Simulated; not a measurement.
# Cu2CaS2, r2SCAN: a self-consistent calculation at fixed positions

Program: an electronic-structure code (development build), plane waves with its own PAW datasets. The cell is strained, with displaced atoms. It was generated, and needn't be a real material.

## Input

Lengths are in Å, energies in eV and positions fractional. Keys for the starting density, mixing and convergence are left out.

```yaml
crystal:
  lattice:
    - [2.04234, 3.418813, -0.042891]
    - [-1.895619, 3.334103, -0.015575]
    - [-0.045224, -0.055885, 6.568481]
  atoms:
    - { symbol: Cu, position: [0.386101, 0.334167, 0.368602] }
    - { symbol: Cu, position: [0.65617, 0.66789, 0.632533] }
    - { symbol: Ca, position: [0.007518, 0.953448, 0.977579] }
    - { symbol: S, position: [0.322159, 0.346397, 0.726756] }
    - { symbol: S, position: [0.674368, 0.651781, 0.266032] }
kpoints:
  mp_grid: { grid: [5, 5, 3], shift: [0.5, 0.0, 0.5] }
magnetization:
  spin_polarized: false
scf:
  occupations: { method: methfessel_paxton, width: 0.0964 }
  lower_state_search: "off"
hamiltonian:
  pseudopotentials: { kind: paw }
  xc: r2scan
basis:
  ecutwfc: 500
```

## Result

- Free energy: -16901.0108 eV per cell, -3380.2022 eV per atom (its zero depends on the PAW datasets)
- Energy extrapolated to zero smearing: -16901.0108 eV per cell
- Valence electrons: 60
- k-points at the start of the run: 38
- Spin: not polarised

Electrons near each atom are the smooth valence density's integral over a sphere (radii in Å: Cu 1.40, Ca 1.40, S 1.32). The spheres may overlap, only waves up to 11 Å⁻¹ are summed, and the values aren't ionic charges.

| Atom | Electrons |
|---|---|
| Cu 1 | 18.79 |
| Cu 2 | 18.75 |
| Ca 3 | 8.49 |
| S 4 | 5.58 |
| S 5 | 5.55 |

Long-wave Fourier components of the smooth valence density, as its integral over the cell times exp(-iG·r), in electrons:

| h k l | d, Å | Re | Im |
|---|---|---|---|
| 0 0 1 | 6.567 | -16.9 | 1.22 |
| 1 0 0 | 3.465 | -17.0 | 2.38 |
| 1 1 0 | 3.374 | -6.74 | 2.81 |
| 0 1 0 | 3.337 | -13.0 | 1.86 |
| 0 0 2 | 3.284 | -2.88 | 1.46 |
| 1 0 -1 | 3.090 | 30.2 | -4.84 |
| 1 0 1 | 3.039 | 7.61 | 1.12 |
| 1 1 -1 | 3.022 | -3.45 | 2.49 |
| 1 1 1 | 2.981 | 27.2 | -1.87 |
| 0 1 1 | 2.979 | 0.81 | 2.55 |
| 0 1 -1 | 2.972 | 29.9 | 0.84 |
| 1 0 -2 | 2.408 | -11.4 | 0.72 |
| 1 1 -2 | 2.373 | 30.2 | -3.53 |
| 1 0 2 | 2.360 | 25.6 | -1.81 |

This state isn't known to be the ground state.
